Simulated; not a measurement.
# AgFeS2, r2SCANh: a self-consistent calculation at fixed positions

Program: an electronic-structure code (development build), plane waves with its own PAW datasets. The cell is a known structure type with other elements put in, at an estimated volume. It was generated, and needn't be a real material.

## Input

Lengths are in Å, energies in eV and positions fractional. Keys for the starting density, mixing and convergence are left out.

```yaml
crystal:
  lattice:
    - [1.730576, 2.997438, 0.0]
    - [-1.730576, 2.997438, 0.0]
    - [0.0, -1.998292, 6.756243]
  atoms:
    - { symbol: Ag, position: [0.156, 0.156, 0.468], spin: 0.0 }
    - { symbol: Fe, position: [0.0, 0.0, 0.0], spin: 4.0 }
    - { symbol: S, position: [0.2713, 0.2713, 0.8139], spin: 0.0 }
    - { symbol: S, position: [0.7341, 0.7341, 0.2023], spin: 0.0 }
kpoints:
  mp_grid: { grid: [4, 4, 2], shift: [0, 0, 0] }
magnetization:
  spin_polarized: true
scf:
  occupations: { method: fermi_dirac }
hamiltonian:
  pseudopotentials: { kind: paw }
  xc: r2scanh
basis:
  ecutwfc: 500
```

## Result

The hybrid ran on the mesh above. Its free energy and density were then corrected to a 6×6×3 mesh, by adding the change that an r2SCAN run showed between the two meshes.

- Free energy: -13901.2334 eV per cell, -3475.3083 eV per atom (its zero depends on the PAW datasets)
- Valence electrons: 47
- k-points at the start of the run: 14
- Spin: collinear
- Total spin moment of the cell: about 4.8 μB

Electrons near each atom are the smooth valence density's integral over a sphere (radii in Å: Ag 1.40, Fe 1.40, S 1.32). The spheres may overlap, only waves up to 11 Å⁻¹ are summed, and the values aren't ionic charges. The spin moments are the program's own, from other spheres that don't overlap.

| Atom | Electrons | Spin moment, μB |
|---|---|---|
| Ag 1 | 18.06 | 0.04 |
| Fe 2 | 15.44 | 3.72 |
| S 3 | 5.58 | 0.20 |
| S 4 | 5.51 | 0.19 |

Long-wave Fourier components of the smooth valence density, as the integral over the cell of the density times exp(-iG·r), in electrons:

| h k l | d, Å | Re | Im |
|---|---|---|---|
| 0 0 1 | 6.756 | 1.19 | -3.61 |
| 0 0 2 | 3.378 | 19.7 | 5.82 |
| 1 0 0 | 2.965 | 17.5 | -10.4 |
| 0 1 0 | 2.965 | 17.5 | -10.4 |
| 1 1 -1 | 2.965 | 17.5 | 10.4 |
| 0 1 -1 | 2.874 | 1.55 | 11.2 |
| 1 0 -1 | 2.874 | 1.55 | 11.2 |
| 1 1 0 | 2.874 | 1.50 | -11.2 |
| 1 0 1 | 2.580 | 5.70 | 7.65 |
| 0 1 1 | 2.580 | 5.70 | 7.65 |
| 1 1 -2 | 2.580 | 5.76 | -7.64 |
| 1 0 -2 | 2.410 | 9.94 | -10.5 |
| 0 1 -2 | 2.410 | 9.94 | -10.5 |
| 1 1 1 | 2.410 | 9.88 | 10.5 |

This state isn't known to be the ground state. The atoms' spin moments are those before the correction to the finer mesh. A hybrid can settle in a wrong state on a partly filled d or f shell, so these values are doubtful.
